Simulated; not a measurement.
# Se2Au3Rb, a composed functional: a self-consistent calculation at fixed positions

Program: an electronic-structure code (development build), plane waves with its own PAW datasets. The cell is a slab in vacuum. It was generated, and needn't be a real material.

## Input

Lengths are in Å, energies in eV and positions fractional. Keys for the starting density, mixing and convergence are left out.

```yaml
crystal:
  lattice:
    - [6.143628, 0.0, 0.0]
    - [-3.088879, -5.397766, 0.0]
    - [0.0, 0.0, 17.111279]
  atoms:
    - { symbol: Se, position: [0.318628, 0.664965, 0.049252] }
    - { symbol: Se, position: [0.661308, 0.327704, 0.163825] }
    - { symbol: Au, position: [0.99353, 0.505975, 0.256683] }
    - { symbol: Au, position: [0.493427, 0.993842, 0.267425] }
    - { symbol: Au, position: [0.490127, 0.501723, 0.258236] }
    - { symbol: Rb, position: [0.010026, 0.01569, 0.112598] }
kpoints:
  mp_grid: { grid: [4, 4, 1], shift: [0.5, 0.0, 0.0] }
magnetization:
  spin_polarized: false
scf:
  occupations: { method: fermi_dirac }
  lower_state_search: "off"
hamiltonian:
  pseudopotentials: { kind: paw }
  xc: { exchange: { b88: 0.5, rpw86: 0.5 }, correlation: pbe }
basis:
  ecutwfc: 420
```

## Result

- Free energy: -53902.6272 eV per cell, -8983.7712 eV per atom (its zero depends on the PAW datasets)
- Energy extrapolated to zero smearing: -53902.4447 eV per cell
- Valence electrons: 98
- k-points at the start of the run: 8
- Spin: not polarised

Electrons near each atom are the smooth valence density's integral over a sphere (radii in Å: Se 1.40, Au 1.40, Rb 1.40). The spheres may overlap, only waves up to 11 Å⁻¹ are summed, and the values aren't ionic charges.

| Atom | Electrons |
|---|---|
| Se 1 | 14.63 |
| Se 2 | 15.09 |
| Au 3 | 17.72 |
| Au 4 | 17.66 |
| Au 5 | 17.69 |
| Rb 6 | 7.44 |

Long-wave Fourier components of the smooth valence density, as the integral over the cell of the density times exp(-iG·r), in electrons:

| h k l | d, Å | Re | Im |
|---|---|---|---|
| 0 0 1 | 17.111 | 26.0 | -79.8 |
| 0 0 2 | 8.556 | -46.2 | -22.8 |
| 0 0 3 | 5.704 | 0.66 | 30.1 |
| 0 1 0 | 5.398 | -23.2 | 0.61 |
| 1 -1 0 | 5.347 | -24.4 | -0.31 |
| 1 0 0 | 5.332 | -22.7 | -2.45 |
| 0 1 1 | 5.148 | -11.2 | 24.0 |
| 0 1 -1 | 5.148 | 0.34 | -14.9 |
| 1 -1 1 | 5.103 | -11.2 | 24.8 |
| 1 -1 -1 | 5.103 | 2.04 | -14.9 |
| 1 0 1 | 5.091 | 2.35 | 13.3 |
| 1 0 -1 | 5.091 | -7.31 | -25.7 |
| 0 1 2 | 4.565 | 9.29 | 17.3 |
| 0 1 -2 | 4.565 | 18.1 | 9.51 |

This state isn't known to be the ground state.
